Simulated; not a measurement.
# N2AsGeCa6, r2SCAN: a self-consistent calculation at fixed positions

Program: an electronic-structure code (development build), plane waves with its own PAW datasets. The cell is a crystal's, with a point defect. It was generated, and needn't be a real material.

## Input

Lengths are in Å, energies in eV and positions fractional. Keys for the starting density, mixing and convergence are left out.

```yaml
crystal:
  lattice:
    - [9.552526, -0.092717, -0.058196]
    - [-0.046358, 4.627769, -0.031166]
    - [-0.029098, -0.031166, 4.796057]
  atoms:
    - { symbol: "N", position: [0.262517, 0.467069, 0.485864] }
    - { symbol: "N", position: [0.747064, 0.490148, 0.506424] }
    - { symbol: As, position: [0.999502, 0.034462, 0.998215] }
    - { symbol: Ge, position: [0.480345, 0.97175, 0.987343] }
    - { symbol: Ca, position: [0.001797, 0.494486, 0.516902] }
    - { symbol: Ca, position: [0.505228, 0.509989, 0.496521] }
    - { symbol: Ca, position: [0.259763, 0.014856, 0.517567] }
    - { symbol: Ca, position: [0.76261, 0.989045, 0.497442] }
    - { symbol: Ca, position: [0.251201, 0.504888, 0.985362] }
    - { symbol: Ca, position: [0.735497, 0.500258, 0.004126] }
kpoints:
  mp_grid: { grid: [2, 4, 4], shift: [0.5, 0.0, 0.0] }
magnetization:
  spin_polarized: false
scf:
  occupations: { method: methfessel_paxton, width: 0.1321 }
  lower_state_search: "off"
hamiltonian:
  pseudopotentials: { kind: paw }
  xc: r2scan
basis:
  ecutwfc: 500
```

## Result

- Free energy: -20877.2612 eV per cell, -2087.7261 eV per atom (its zero depends on the PAW datasets)
- Energy extrapolated to zero smearing: -20877.2620 eV per cell
- Valence electrons: 99
- k-points at the start of the run: 16
- Spin: not polarised

Electrons near each atom are the smooth valence density's integral over a sphere (radii in Å: N 1.02, As 1.40, Ge 1.40, Ca 1.40). The spheres may overlap, only waves up to 11 Å⁻¹ are summed, and the values aren't ionic charges.

| Atom | Electrons |
|---|---|
| N 1 | 4.87 |
| N 2 | 4.87 |
| As 3 | 14.03 |
| Ge 4 | 12.86 |
| Ca 5 | 8.51 |
| Ca 6 | 8.62 |
| Ca 7 | 8.71 |
| Ca 8 | 8.61 |
| Ca 9 | 8.56 |
| Ca 10 | 8.53 |

Long-wave Fourier components of the smooth valence density, as its integral over the cell times exp(-iG·r), in electrons:

| h k l | d, Å | Re | Im |
|---|---|---|---|
| 1 0 0 | 9.551 | -0.22 | -1.46 |
| 0 0 1 | 4.795 | 0.44 | 2.74 |
| 2 0 0 | 4.775 | 0.29 | 3.78 |
| 0 1 0 | 4.627 | 0.08 | -1.60 |
| 1 0 -1 | 4.307 | -0.77 | -1.73 |
| 1 0 1 | 4.264 | 1.79 | -1.48 |
| 1 -1 0 | 4.197 | 3.26 | 3.61 |
| 1 1 0 | 4.132 | 0.57 | -6.75 |
| 2 0 -1 | 3.405 | 17.0 | -0.73 |
| 2 0 1 | 3.363 | 16.3 | 0.56 |
| 2 -1 0 | 3.356 | 16.4 | 4.75 |
| 0 1 -1 | 3.352 | 16.5 | -0.05 |
| 0 1 1 | 3.308 | 16.2 | 1.49 |
| 2 1 0 | 3.290 | 15.6 | 5.89 |

This state isn't known to be the ground state.
